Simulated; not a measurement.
# Ba4Ge2S8, r2SCAN: a self-consistent calculation at fixed positions

Program: an electronic-structure code (development build), plane waves with its own PAW datasets. The cell is a known structure type with other elements put in, at an estimated volume. It was generated, and needn't be a real material.

## Input

Lengths are in Å, energies in eV and positions fractional. Keys for the starting density, mixing and convergence are left out.

```yaml
crystal:
  lattice:
    - [6.760343, 0.0, 0.0]
    - [0.0, 6.855044, 0.0]
    - [-2.905919, 0.0, 8.375237]
  atoms:
    - { symbol: Ba, position: [0.2854, 0.25, 0.07688] }
    - { symbol: Ba, position: [0.7146, 0.75, 0.92312] }
    - { symbol: Ba, position: [0.21266, 0.25, 0.5458] }
    - { symbol: Ba, position: [0.78734, 0.75, 0.4542] }
    - { symbol: Ge, position: [0.79291, 0.25, 0.71097] }
    - { symbol: Ge, position: [0.20709, 0.75, 0.28903] }
    - { symbol: S, position: [0.63161, 0.25, 0.44204] }
    - { symbol: S, position: [0.36839, 0.75, 0.55796] }
    - { symbol: S, position: [0.98951, 0.49117, 0.22706] }
    - { symbol: S, position: [0.01049, 0.99117, 0.77294] }
    - { symbol: S, position: [0.01049, 0.50883, 0.77294] }
    - { symbol: S, position: [0.98951, 0.00883, 0.22706] }
    - { symbol: S, position: [0.5857, 0.25, 0.86643] }
    - { symbol: S, position: [0.4143, 0.75, 0.13357] }
kpoints:
  mp_grid: { grid: [3, 3, 2], shift: [0.0, 0.5, 0.5] }
magnetization:
  spin_polarized: false
scf:
  occupations: { method: fermi_dirac }
  lower_state_search: "off"
hamiltonian:
  pseudopotentials: { kind: paw }
  xc: r2scan
basis:
  ecutwfc: 500
```

## Result

- Free energy: -39734.0528 eV per cell, -2838.1466 eV per atom (its zero depends on the PAW datasets)
- Energy extrapolated to zero smearing: -39734.0528 eV per cell
- Valence electrons: 116
- k-points at the start of the run: 6
- Spin: not polarised

Electrons near each atom are the smooth valence density's integral over a sphere (radii in Å: Ba 1.40, Ge 1.40, S 1.32). The spheres may overlap, only waves up to 11 Å⁻¹ are summed, and the values aren't ionic charges.

| Atom | Electrons |
|---|---|
| Ba 1 | 7.31 |
| Ba 2 | 7.31 |
| Ba 3 | 7.35 |
| Ba 4 | 7.35 |
| Ge 5 | 13.27 |
| Ge 6 | 13.27 |
| S 7 | 5.32 |
| S 8 | 5.32 |
| S 9 | 5.38 |
| S 10 | 5.38 |
| S 11 | 5.38 |
| S 12 | 5.38 |
| S 13 | 5.35 |
| S 14 | 5.35 |

Long-wave Fourier components of the smooth valence density, as its integral over the cell times exp(-iG·r), in electrons:

| h k l | d, Å | Re | Im |
|---|---|---|---|
| 0 0 1 | 8.375 | -7.42 | 0.00 |
| 1 0 0 | 6.387 | 11.7 | 0.00 |
| 1 0 -1 | 6.141 | 21.5 | 0.00 |
| 0 1 1 | 5.305 | 23.6 | 0.00 |
| 0 1 -1 | 5.305 | -23.6 | 0.00 |
| 1 1 0 | 4.673 | 9.78 | 0.00 |
| 1 -1 0 | 4.673 | -9.78 | 0.00 |
| 1 1 -1 | 4.574 | -10.9 | 0.00 |
| 1 -1 -1 | 4.574 | 10.9 | 0.00 |
| 1 0 1 | 4.427 | -26.3 | 0.00 |
| 0 0 2 | 4.188 | -14.7 | 0.00 |
| 1 0 -2 | 4.188 | -11.1 | 0.00 |
| 1 1 1 | 3.719 | -3.42 | 0.00 |
| 1 -1 1 | 3.719 | 3.42 | 0.00 |

This state isn't known to be the ground state.
